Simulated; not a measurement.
# Mg2Ge2Sm, r2SCAN: a self-consistent calculation at fixed positions

Program: an electronic-structure code (development build), plane waves with its own PAW datasets. The cell is a known structure type with other elements put in, at an estimated volume. It was generated, and needn't be a real material.

## Input

Lengths are in Å, energies in eV and positions fractional. Keys for the starting density, mixing and convergence are left out.

```yaml
crystal:
  lattice:
    - [0.0, 4.27797, 0.0]
    - [4.27797, 0.0, 0.0]
    - [2.138985, 2.138985, -5.058604]
  atoms:
    - { symbol: Mg, position: [0.75, 0.25, 0.5] }
    - { symbol: Mg, position: [0.25, 0.75, 0.5] }
    - { symbol: Ge, position: [0.375, 0.375, 0.25] }
    - { symbol: Ge, position: [0.625, 0.625, 0.75] }
    - { symbol: Sm, position: [0.0, 0.0, 0.0] }
kpoints:
  mp_grid: { grid: [5, 5, 4], shift: [0.0, 0.0, 0.5] }
magnetization:
  spin_polarized: false
scf:
  occupations: { method: fermi_dirac }
  lower_state_search: standard
hamiltonian:
  pseudopotentials: { kind: paw }
  xc: r2scan
basis:
  ecutwfc: 500
```

## Result

- Free energy: -20713.3719 eV per cell, -4142.6744 eV per atom (its zero depends on the PAW datasets)
- Energy extrapolated to zero smearing: -20713.2986 eV per cell
- Valence electrons: 64
- k-points at the start of the run: 30
- Spin: not polarised

Electrons near each atom are the smooth valence density's integral over a sphere (radii in Å: Mg 1.40, Ge 1.40, Sm 1.40). The spheres may overlap, only waves up to 11 Å⁻¹ are summed, and the values aren't ionic charges.

| Atom | Electrons |
|---|---|
| Mg 1 | 9.46 |
| Mg 2 | 9.46 |
| Ge 3 | 13.36 |
| Ge 4 | 13.36 |
| Sm 5 | 13.73 |

Long-wave Fourier components of the smooth valence density, as its integral over the cell times exp(-iG·r), in electrons:

| h k l | d, Å | Re | Im |
|---|---|---|---|
| 0 0 1 | 5.059 | -4.78 | 0.00 |
| 0 1 0 | 3.940 | -4.97 | 0.00 |
| 0 1 1 | 3.940 | -4.97 | 0.00 |
| 1 0 0 | 3.940 | -4.97 | 0.00 |
| 1 0 1 | 3.940 | -4.97 | 0.00 |
| 1 1 1 | 3.025 | 13.9 | 0.00 |
| 1 -1 0 | 3.025 | 14.0 | 0.00 |
| 0 1 2 | 2.648 | 20.5 | 0.00 |
| 0 1 -1 | 2.648 | 20.5 | 0.00 |
| 1 0 2 | 2.648 | 20.5 | 0.00 |
| 1 0 -1 | 2.648 | 20.5 | 0.00 |
| 1 1 0 | 2.596 | 20.6 | 0.00 |
| 1 1 2 | 2.596 | 20.7 | 0.00 |
| 1 -1 1 | 2.596 | 20.7 | 0.00 |

This state isn't known to be the ground state.
